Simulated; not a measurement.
# As4Be2, HSE06: a self-consistent calculation at fixed positions

Program: an electronic-structure code (development build), plane waves with its own PAW datasets. The cell is a known structure type with other elements put in, then strained and with its atoms displaced. It was generated, and needn't be a real material.

## Input

Lengths are in Å, energies in eV and positions fractional. Keys for the starting density, mixing and convergence are left out.

```yaml
crystal:
  lattice:
    - [-0.012863, -0.002126, 5.032343]
    - [5.086873, -0.005584, -0.013006]
    - [2.544687, 4.721887, -2.524669]
  atoms:
    - { symbol: As, position: [0.110282, 0.116782, 0.226127] }
    - { symbol: As, position: [0.878375, 0.891282, 0.78587] }
    - { symbol: As, position: [0.399041, 0.308671, 0.827519] }
    - { symbol: As, position: [0.629992, 0.64781, 0.225076] }
    - { symbol: Be, position: [0.204708, 0.032854, 0.991913] }
    - { symbol: Be, position: [0.793906, 0.970706, 0.016751] }
kpoints:
  mp_grid: { grid: [3, 3, 2], shift: [0, 0, 0] }
magnetization:
  spin_polarized: false
scf:
  occupations: { method: cold, width: 0.0456 }
hamiltonian:
  pseudopotentials: { kind: paw }
  xc: hse06
basis:
  ecutwfc: 420
```

## Result

The hybrid ran on the mesh above. Its free energy and density were then corrected to a 4×4×4 mesh, by adding the change that a PBE run showed between the two meshes.

- Free energy: -19607.0632 eV per cell, -3267.8439 eV per atom (its zero depends on the PAW datasets)
- Valence electrons: 64
- k-points at the start of the run: 10
- Spin: not polarised

Electrons near each atom are the smooth valence density's integral over a sphere (radii in Å: As 1.40, Be 1.31). The spheres may overlap, only waves up to 11 Å⁻¹ are summed, and the values aren't ionic charges.

| Atom | Electrons |
|---|---|
| As 1 | 14.15 |
| As 2 | 14.20 |
| As 3 | 13.99 |
| As 4 | 13.80 |
| Be 5 | 3.74 |
| Be 6 | 3.83 |

Long-wave Fourier components of the smooth valence density, as its integral over the cell times exp(-iG·r), in electrons:

| h k l | d, Å | Re | Im |
|---|---|---|---|
| 0 0 1 | 4.724 | 15.0 | -1.50 |
| 0 1 0 | 4.483 | 9.35 | -2.10 |
| 0 1 1 | 4.475 | 6.78 | 0.19 |
| 1 0 -1 | 4.443 | -1.16 | -0.10 |
| 1 0 0 | 4.440 | 0.76 | 2.30 |
| 1 -1 -1 | 3.587 | 4.89 | 0.49 |
| 1 1 0 | 3.568 | -1.73 | -0.15 |
| 1 -1 0 | 2.858 | 37.7 | -2.91 |
| 1 -1 -2 | 2.855 | -35.4 | -4.27 |
| 1 1 -1 | 2.850 | 35.4 | 4.38 |
| 1 1 1 | 2.844 | -37.0 | 2.81 |
| 0 1 -1 | 2.680 | -1.74 | -5.22 |
| 0 1 2 | 2.675 | 0.35 | -1.55 |
| 1 0 -2 | 2.671 | -4.57 | -0.01 |

This state isn't known to be the ground state.
